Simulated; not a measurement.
# PbO3Gd, r2SCAN0: a self-consistent calculation at fixed positions

Program: an electronic-structure code (development build), plane waves with its own PAW datasets. The cell is a known structure type with other elements put in, at an estimated volume. It was generated, and needn't be a real material.

## Input

Lengths are in Å, energies in eV and positions fractional. Keys for the starting density, mixing and convergence are left out.

```yaml
crystal:
  lattice:
    - [3.130811, 3.134532, 0.0]
    - [3.130811, -3.134532, 0.0]
    - [0.0, 0.0, -4.394829]
  atoms:
    - { symbol: Pb, position: [0.0, 0.0, 0.0] }
    - { symbol: O, position: [0.482, 0.038, 0.5] }
    - { symbol: O, position: [0.962, 0.518, 0.5] }
    - { symbol: O, position: [0.48, 0.52, 0.0] }
    - { symbol: Gd, position: [0.469, 0.531, 0.5], spin: 7.0 }
kpoints:
  mp_grid: { grid: [4, 4, 4], shift: [0, 0, 0] }
magnetization:
  spin_polarized: true
scf:
  occupations: { method: fermi_dirac }
hamiltonian:
  pseudopotentials: { kind: paw }
  xc: r2scan0
basis:
  ecutwfc: 500
```

## Result

- Free energy: -22967.5225 eV per cell, -4593.5045 eV per atom (its zero depends on the PAW datasets)
- Energy extrapolated to zero smearing: -22967.5175 eV per cell
- Valence electrons: 50
- k-points at the start of the run: 21
- Spin: collinear
- Total spin moment of the cell: about 6.0 μB

Electrons near each atom are the smooth valence density's integral over a sphere (radii in Å: Pb 1.40, O 0.95, Gd 1.40). The spheres may overlap, only waves up to 11 Å⁻¹ are summed, and the values aren't ionic charges. The spin moments are the program's own, from other spheres that don't overlap.

| Atom | Electrons | Spin moment, μB |
|---|---|---|
| Pb 1 | 11.57 | 0.03 |
| O 2 | 5.60 | -0.41 |
| O 3 | 5.60 | -0.41 |
| O 4 | 5.64 | -0.27 |
| Gd 5 | 16.02 | 6.77 |

Long-wave Fourier components of the smooth valence density, as its integral over the cell times exp(-iG·r), in electrons:

| h k l | d, Å | Re | Im |
|---|---|---|---|
| 0 1 0 | 4.430 | -8.80 | 2.61 |
| 1 0 0 | 4.430 | -8.80 | -2.61 |
| 0 0 1 | 4.395 | -8.86 | 0.00 |
| 1 -1 0 | 3.135 | 13.5 | 2.07 |
| 1 1 0 | 3.131 | 13.9 | 0.00 |
| 0 1 1 | 3.120 | 13.7 | -0.92 |
| 0 1 -1 | 3.120 | 13.7 | -0.92 |
| 1 0 1 | 3.120 | 13.7 | 0.92 |
| 1 0 -1 | 3.120 | 13.7 | 0.92 |
| 1 -1 1 | 2.552 | 9.30 | 0.34 |
| 1 -1 -1 | 2.552 | 9.30 | 0.34 |
| 1 1 1 | 2.550 | 9.24 | 0.00 |
| 1 1 -1 | 2.550 | 9.24 | 0.00 |
| 0 2 0 | 2.215 | 21.9 | -6.13 |

This state isn't known to be the ground state.
